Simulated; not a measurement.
# Ag4Hg2Se4, PBE: a self-consistent calculation at fixed positions

Program: an electronic-structure code (development build), plane waves with its own PAW datasets. The cell is a known structure type with other elements put in, then strained and with its atoms displaced. It was generated, and needn't be a real material.

## Input

Lengths are in Å, energies in eV and positions fractional. Keys for the starting density, mixing and convergence are left out.

```yaml
crystal:
  lattice:
    - [4.264156, -0.010718, 0.011943]
    - [-0.021239, 8.349505, 0.044814]
    - [-2.026528, 0.040351, 6.736804]
  atoms:
    - { symbol: Ag, position: [0.638765, 0.128527, 0.421234] }
    - { symbol: Ag, position: [0.329496, 0.678322, 0.091263] }
    - { symbol: Ag, position: [0.380184, 0.822146, 0.590057] }
    - { symbol: Ag, position: [0.655907, 0.347696, 0.914493] }
    - { symbol: Hg, position: [0.013757, 0.012889, 0.00391] }
    - { symbol: Hg, position: [0.971618, 0.513538, 0.469879] }
    - { symbol: Se, position: [0.136589, 0.354653, 0.224746] }
    - { symbol: Se, position: [0.797211, 0.878408, 0.258682] }
    - { symbol: Se, position: [0.780163, 0.638107, 0.767754] }
    - { symbol: Se, position: [0.178423, 0.104507, 0.701891] }
kpoints:
  mp_grid: { grid: [5, 2, 3], shift: [0.0, 0.5, 0.0] }
magnetization:
  spin_polarized: false
scf:
  occupations: { method: gaussian, width: 0.2391 }
  lower_state_search: "off"
hamiltonian:
  pseudopotentials: { kind: paw }
  xc: pbe
basis:
  ecutwfc: 420
```

## Result

- Free energy: -79865.7046 eV per cell, -7986.5705 eV per atom (its zero depends on the PAW datasets)
- Energy extrapolated to zero smearing: -79865.7038 eV per cell
- Valence electrons: 180
- k-points at the start of the run: 15
- Spin: not polarised

Electrons near each atom are the smooth valence density's integral over a sphere (radii in Å: Ag 1.40, Hg 1.40, Se 1.40). The spheres may overlap, only waves up to 11 Å⁻¹ are summed, and the values aren't ionic charges.

| Atom | Electrons |
|---|---|
| Ag 1 | 17.99 |
| Ag 2 | 17.91 |
| Ag 3 | 18.05 |
| Ag 4 | 17.93 |
| Hg 5 | 18.61 |
| Hg 6 | 18.57 |
| Se 7 | 15.02 |
| Se 8 | 15.04 |
| Se 9 | 15.04 |
| Se 10 | 15.00 |

Long-wave Fourier components of the smooth valence density, as its integral over the cell times exp(-iG·r), in electrons:

| h k l | d, Å | Re | Im |
|---|---|---|---|
| 0 1 0 | 8.349 | 5.99 | 5.50 |
| 0 0 1 | 6.742 | -1.33 | -3.80 |
| 0 1 1 | 5.273 | -5.19 | -2.24 |
| 0 1 -1 | 5.218 | -0.93 | -2.66 |
| 0 2 0 | 4.175 | 4.28 | -5.71 |
| 1 0 0 | 4.087 | 14.0 | 5.52 |
| 1 0 -1 | 4.044 | 5.57 | 5.96 |
| 1 -1 0 | 3.673 | -9.03 | 3.45 |
| 1 1 0 | 3.668 | 3.49 | -11.9 |
| 1 -1 -1 | 3.651 | -4.71 | -9.86 |
| 1 1 -1 | 3.628 | 4.36 | -8.68 |
| 0 2 1 | 3.566 | 15.5 | 7.01 |
| 0 2 -1 | 3.533 | -25.2 | 10.1 |
| 0 0 2 | 3.371 | 7.92 | -3.47 |

This state isn't known to be the ground state.
